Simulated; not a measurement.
# O6Ba2B2Ca, PBE: a self-consistent calculation at fixed positions

Program: an electronic-structure code (development build), plane waves with its own PAW datasets. The cell is a slab in vacuum. It was generated, and needn't be a real material.

## Input

Lengths are in Å, energies in eV and positions fractional. Keys for the starting density, mixing and convergence are left out.

```yaml
crystal:
  lattice:
    - [5.240723, 0.0, 0.0]
    - [-2.837553, -6.00789, 0.0]
    - [0.0, 0.0, 20.33832262]
  atoms:
    - { symbol: O, position: [0.802218, 0.754469, 0.44194536] }
    - { symbol: O, position: [0.464031, 0.077491, 0.50718783] }
    - { symbol: Ba, position: [0.02602, 0.176444, 0.52937822] }
    - { symbol: Ba, position: [0.280264, 0.656195, 0.42384242] }
    - { symbol: O, position: [0.519315, 0.576652, 0.53460518] }
    - { symbol: O, position: [0.364893, 0.248577, 0.4141686] }
    - { symbol: O, position: [0.789036, 0.241126, 0.42175028] }
    - { symbol: O, position: [0.947899, 0.577168, 0.54023923] }
    - { symbol: B, position: [0.732154, 0.631011, 0.50072677] }
    - { symbol: B, position: [0.513904, 0.185496, 0.44684697] }
    - { symbol: Ca, position: [0.305797, 0.766938, 0.5858314] }
kpoints:
  mp_grid: { grid: [4, 3, 1], shift: [0.5, 0.0, 0.0] }
magnetization:
  spin_polarized: false
scf:
  occupations: { method: fermi_dirac }
hamiltonian:
  pseudopotentials: { kind: paw }
  xc: pbe
basis:
  ecutwfc: 420
efield:
  axis: 3
  dipole_correction: true
```

## Result

- Free energy: -17441.6752 eV per cell, -1585.6068 eV per atom (its zero depends on the PAW datasets)
- Energy extrapolated to zero smearing: -17441.6203 eV per cell
- Valence electrons: 72
- k-points at the start of the run: 6
- Spin: not polarised

Electrons near each atom are the smooth valence density's integral over a sphere (radii in Å: O 0.95, Ba 1.40, B 1.15, Ca 1.40). The spheres may overlap, only waves up to 11 Å⁻¹ are summed, and the values aren't ionic charges.

| Atom | Electrons |
|---|---|
| O 1 | 5.78 |
| O 2 | 5.83 |
| Ba 3 | 7.38 |
| Ba 4 | 7.37 |
| O 5 | 6.01 |
| O 6 | 5.91 |
| O 7 | 5.72 |
| O 8 | 5.76 |
| B 9 | 5.44 |
| B 10 | 5.92 |
| Ca 11 | 8.77 |

Long-wave Fourier components of the smooth valence density, as the integral over the cell of the density times exp(-iG·r), in electrons:

| h k l | d, Å | Re | Im |
|---|---|---|---|
| 0 0 1 | 20.338 | -65.9 | -3.71 |
| 0 0 2 | 10.169 | 49.8 | 5.99 |
| 0 0 3 | 6.779 | -28.7 | -5.65 |
| 0 1 0 | 6.008 | -5.14 | 3.91 |
| 0 1 1 | 5.762 | -1.08 | -3.31 |
| 0 1 -1 | 5.762 | 10.4 | -3.41 |
| 0 1 2 | 5.173 | 6.13 | 2.30 |
| 0 1 -2 | 5.173 | -12.9 | 1.55 |
| 0 0 4 | 5.085 | 8.46 | 2.53 |
| 1 -1 0 | 4.866 | -6.04 | -1.15 |
| 1 0 0 | 4.739 | -5.88 | -4.10 |
| 1 -1 1 | 4.732 | 3.50 | -0.94 |
| 1 -1 -1 | 4.732 | 6.16 | 3.75 |
| 1 0 1 | 4.615 | 8.03 | 4.21 |

This state isn't known to be the ground state.
